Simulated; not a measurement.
# C2H4, HSE06: a self-consistent calculation at fixed positions

Program: an electronic-structure code (development build), plane waves with its own PAW datasets. The system is an isolated atom, molecule or cluster in a periodic box.

## Input

Lengths are in Å, energies in eV and positions fractional. Keys for the starting density, mixing and convergence are left out.

```yaml
crystal:
  lattice:
    - [12.506486, 0.0, 0.0]
    - [0.0, 10.813922, 0.0]
    - [0.0, 0.0, 10.816385]
  atoms:
    - { symbol: C, position: [0.463960359, 0.506283833, 0.493318957] }
    - { symbol: C, position: [0.549987844, 0.561783504, 0.564804657], spin: 2.0 }
    - { symbol: H, position: [0.391366699, 0.475059972, 0.552145395] }
    - { symbol: H, position: [0.42835172, 0.576773811, 0.420458198] }
    - { symbol: H, position: [0.489812392, 0.423226189, 0.440725076] }
    - { symbol: H, position: [0.608633301, 0.497474492, 0.579541802] }
kpoints:
  mp_grid: { grid: [1, 1, 1], shift: [0, 0, 0] }
magnetization:
  spin_polarized: true
scf:
  occupations: { method: fermi_dirac }
hamiltonian:
  pseudopotentials: { kind: paw }
  xc: hse06
basis:
  ecutwfc: 420
```

## Result

- Free energy: -561.9936 eV per cell, -93.6656 eV per atom (its zero depends on the PAW datasets)
- Energy extrapolated to zero smearing: -561.9936 eV per cell
- Valence electrons: 12
- k-points at the start of the run: 1
- Spin: collinear
- Total spin moment of the cell: about 0.0 μB

Electrons near each atom are the smooth valence density's integral over a sphere (radii in Å: C 1.06, H 0.66). The spheres may overlap, only waves up to 11 Å⁻¹ are summed, and the values aren't ionic charges. The spin moments are the program's own, from other spheres that don't overlap.

| Atom | Electrons | Spin moment, μB |
|---|---|---|
| C 1 | 4.55 | 0.00 |
| C 2 | 3.99 | 0.00 |
| H 3 | 0.77 | 0.00 |
| H 4 | 0.77 | -0.02 |
| H 5 | 0.85 | 0.02 |
| H 6 | 0.97 | 0.00 |

Long-wave Fourier components of the smooth valence density, as its integral over the cell times exp(-iG·r), in electrons:

| h k l | d, Å | Re | Im |
|---|---|---|---|
| 1 0 0 | 12.507 | -10.8 | -0.10 |
| 0 0 1 | 10.816 | -10.8 | 1.38 |
| 0 1 0 | 10.814 | -10.9 | 1.58 |
| 1 0 1 | 8.181 | 8.97 | -0.95 |
| 1 0 -1 | 8.181 | 10.6 | 1.35 |
| 1 1 0 | 8.180 | 9.49 | -1.27 |
| 1 -1 0 | 8.180 | 10.2 | 1.59 |
| 0 1 1 | 7.647 | 9.36 | -2.60 |
| 0 1 -1 | 7.647 | 10.4 | -0.11 |
| 1 1 1 | 6.524 | -7.38 | 1.73 |
| 1 1 -1 | 6.524 | -9.87 | 0.23 |
| 1 -1 1 | 6.524 | -9.06 | -0.16 |
| 1 -1 -1 | 6.524 | -9.51 | -2.78 |
| 2 0 0 | 6.253 | 7.89 | 0.23 |

This state isn't known to be the ground state.
